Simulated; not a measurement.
# Cr2F4, r2SCAN: a self-consistent calculation at fixed positions

Program: an electronic-structure code (development build), plane waves with its own PAW datasets. The cell is a known structure type with other elements put in, at an estimated volume. It was generated, and needn't be a real material.

## Input

Lengths are in Å, energies in eV and positions fractional. Keys for the starting density, mixing and convergence are left out.

```yaml
crystal:
  lattice:
    - [5.01255348, 0.0, 0.0]
    - [0.0, 5.01255348, 0.0]
    - [0.0, 0.0, 3.29501043]
  atoms:
    - { symbol: Cr, position: [0.0, 0.0, 0.0], spin: 4.0 }
    - { symbol: Cr, position: [0.5, 0.5, 0.5], spin: 4.0 }
    - { symbol: F, position: [0.304, 0.304, 0.0] }
    - { symbol: F, position: [0.696, 0.696, 0.0] }
    - { symbol: F, position: [0.804, 0.196, 0.5] }
    - { symbol: F, position: [0.196, 0.804, 0.5] }
kpoints:
  mp_grid: { grid: [4, 4, 6], shift: [0.5, 0.5, 0.0] }
magnetization:
  spin_polarized: true
scf:
  occupations: { method: fermi_dirac, width: 0.0708 }
hamiltonian:
  pseudopotentials: { kind: paw }
  xc: r2scan
basis:
  ecutwfc: 500
```

## Result

- Free energy: -10008.3245 eV per cell, -1668.0541 eV per atom (its zero depends on the PAW datasets)
- Energy extrapolated to zero smearing: -10008.2981 eV per cell
- Valence electrons: 56
- k-points at the start of the run: 12
- Spin: collinear
- Total spin moment of the cell: about 8.0 μB

Electrons near each atom are the smooth valence density's integral over a sphere (radii in Å: Cr 1.40, F 0.96). The spheres may overlap, only waves up to 11 Å⁻¹ are summed, and the values aren't ionic charges. The spin moments are the program's own, from other spheres that don't overlap.

| Atom | Electrons | Spin moment, μB |
|---|---|---|
| Cr 1 | 12.97 | 3.35 |
| Cr 2 | 12.97 | 3.35 |
| F 3 | 6.73 | 0.02 |
| F 4 | 6.73 | 0.02 |
| F 5 | 6.73 | 0.02 |
| F 6 | 6.73 | 0.02 |

Long-wave Fourier components of the smooth valence density, as the integral over the cell of the density times exp(-iG·r), in electrons:

| h k l | d, Å | Re | Im |
|---|---|---|---|
| 1 1 0 | 3.544 | 23.0 | 0.00 |
| 1 -1 0 | 3.544 | 23.0 | 0.00 |
| 0 1 1 | 2.753 | 10.8 | 0.00 |
| 0 1 -1 | 2.753 | 10.8 | 0.00 |
| 1 0 1 | 2.753 | 10.8 | 0.00 |
| 1 0 -1 | 2.753 | 10.8 | 0.00 |
| 0 2 0 | 2.506 | 1.36 | 0.00 |
| 2 0 0 | 2.506 | 1.36 | 0.00 |
| 1 1 1 | 2.413 | -17.0 | 0.00 |
| 1 1 -1 | 2.413 | -17.0 | 0.00 |
| 1 -1 1 | 2.413 | 17.0 | 0.00 |
| 1 -1 -1 | 2.413 | 17.0 | 0.00 |
| 1 2 0 | 2.242 | 10.6 | 0.00 |
| 1 -2 0 | 2.242 | -10.6 | 0.00 |

This state isn't known to be the ground state.
